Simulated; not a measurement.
# CsFe4As3, PBE: a self-consistent calculation at fixed positions

Program: an electronic-structure code (development build), plane waves with its own PAW datasets. The cell is a known structure type with other elements put in, then strained and with its atoms displaced. It was generated, and needn't be a real material.

## Input

Lengths are in Å, energies in eV and positions fractional. Keys for the starting density, mixing and convergence are left out.

```yaml
crystal:
  lattice:
    - [4.039317, -0.000641, -0.004433]
    - [-0.000641, 4.041436, 0.002977]
    - [-0.01063, 0.007138, 9.686678]
  atoms:
    - { symbol: Cs, position: [0.972666, 0.984478, 0.483936] }
    - { symbol: Fe, position: [0.996713, 0.518406, 0.167457] }
    - { symbol: Fe, position: [0.517454, 0.041728, 0.136249] }
    - { symbol: Fe, position: [0.002044, 0.486525, 0.831967] }
    - { symbol: Fe, position: [0.52878, 0.002316, 0.832966] }
    - { symbol: As, position: [0.541071, 0.495956, 0.290129] }
    - { symbol: As, position: [0.536963, 0.51543, 0.685046] }
    - { symbol: As, position: [0.025913, 0.021872, 0.021969] }
kpoints:
  mp_grid: { grid: [5, 5, 2], shift: [0.5, 0.5, 0.5] }
magnetization:
  spin_polarized: false
scf:
  occupations: { method: fermi_dirac }
  lower_state_search: "off"
hamiltonian:
  pseudopotentials: { kind: paw }
  xc: pbe
basis:
  ecutwfc: 420
```

## Result

- Free energy: -38159.1063 eV per cell, -4769.8883 eV per atom (its zero depends on the PAW datasets)
- Energy extrapolated to zero smearing: -38158.8577 eV per cell
- Valence electrons: 118
- k-points at the start of the run: 25
- Spin: not polarised

Electrons near each atom are the smooth valence density's integral over a sphere (radii in Å: Cs 1.40, Fe 1.40, As 1.40). The spheres may overlap, only waves up to 11 Å⁻¹ are summed, and the values aren't ionic charges.

| Atom | Electrons |
|---|---|
| Cs 1 | 6.75 |
| Fe 2 | 15.82 |
| Fe 3 | 15.81 |
| Fe 4 | 15.42 |
| Fe 5 | 15.42 |
| As 6 | 14.32 |
| As 7 | 14.18 |
| As 8 | 14.37 |

Long-wave Fourier components of the smooth valence density, as its integral over the cell times exp(-iG·r), in electrons:

| h k l | d, Å | Re | Im |
|---|---|---|---|
| 0 0 1 | 9.687 | 30.0 | -1.75 |
| 0 0 2 | 4.843 | -25.3 | -7.28 |
| 0 1 0 | 4.041 | -7.52 | -3.52 |
| 1 0 0 | 4.039 | -6.34 | 8.58 |
| 0 1 1 | 3.732 | 14.5 | -4.03 |
| 1 0 -1 | 3.731 | 12.4 | 0.57 |
| 0 1 -1 | 3.728 | 17.7 | -4.75 |
| 1 0 1 | 3.725 | 11.7 | -4.94 |
| 0 0 3 | 3.229 | -22.1 | -7.90 |
| 1 0 -2 | 3.105 | 24.1 | -8.17 |
| 0 1 2 | 3.105 | 32.8 | -1.90 |
| 0 1 -2 | 3.101 | 33.7 | -0.41 |
| 1 0 2 | 3.099 | 23.4 | -4.41 |
| 1 -1 0 | 2.857 | -12.5 | -4.42 |

This state isn't known to be the ground state.
